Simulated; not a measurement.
# MgN2Be2, a composed functional: a self-consistent calculation at fixed positions

Program: an electronic-structure code (development build), plane waves with its own PAW datasets. The cell is strained, with displaced atoms. It was generated, and needn't be a real material.

## Input

Lengths are in Å, energies in eV and positions fractional. Keys for the starting density, mixing and convergence are left out.

```yaml
crystal:
  lattice:
    - [1.470112, 2.544063, -0.000489]
    - [-1.469869, 2.543923, -0.000144]
    - [-0.000594, -0.00063, 5.057017]
  atoms:
    - { symbol: Mg, position: [0.020599, 0.007294, 0.000997] }
    - { symbol: "N", position: [0.301945, 0.343634, 0.26921] }
    - { symbol: "N", position: [0.680137, 0.652608, 0.722525] }
    - { symbol: Be, position: [0.307661, 0.354826, 0.616542] }
    - { symbol: Be, position: [0.657252, 0.659475, 0.375469] }
kpoints:
  mp_grid: { grid: [7, 7, 4], shift: [0.0, 0.0, 0.0] }
magnetization:
  spin_polarized: false
scf:
  occupations: { method: fermi_dirac }
  lower_state_search: "off"
hamiltonian:
  pseudopotentials: { kind: paw }
  xc:
    exchange: { pbe: { weight: 1.0, kappa: 1.211, mu: 0.2727 } }
    correlation: lyp
basis:
  ecutwfc: 420
```

## Result

- Free energy: -2907.1562 eV per cell, -581.4312 eV per atom (its zero depends on the PAW datasets)
- Energy extrapolated to zero smearing: -2907.1562 eV per cell
- Valence electrons: 24
- k-points at the start of the run: 99
- Spin: not polarised

Electrons near each atom are the smooth valence density's integral over a sphere (radii in Å: Mg 1.40, N 1.02, Be 1.31). The spheres may overlap, only waves up to 11 Å⁻¹ are summed, and the values aren't ionic charges.

| Atom | Electrons |
|---|---|
| Mg 1 | 9.71 |
| N 2 | 5.21 |
| N 3 | 5.20 |
| Be 4 | 3.67 |
| Be 5 | 3.65 |

Long-wave Fourier components of the smooth valence density, as the integral over the cell of the density times exp(-iG·r), in electrons:

| h k l | d, Å | Re | Im |
|---|---|---|---|
| 0 0 1 | 5.057 | 5.39 | -0.13 |
| 1 0 0 | 2.546 | 3.92 | -1.03 |
| 0 1 0 | 2.546 | 2.65 | -0.33 |
| 1 1 0 | 2.544 | 2.72 | -1.42 |
| 0 0 2 | 2.529 | 0.72 | -0.39 |
| 1 0 -1 | 2.274 | 11.3 | -0.63 |
| 0 1 1 | 2.274 | 2.80 | -0.48 |
| 0 1 -1 | 2.274 | 11.0 | -0.31 |
| 1 0 1 | 2.273 | 2.02 | -1.17 |
| 1 1 -1 | 2.273 | 2.65 | -1.21 |
| 1 1 1 | 2.272 | 10.8 | -0.68 |
| 1 0 -2 | 1.794 | 5.66 | -0.60 |
| 0 1 2 | 1.794 | 7.93 | -0.13 |
| 0 1 -2 | 1.794 | 6.44 | -0.22 |

This state isn't known to be the ground state.
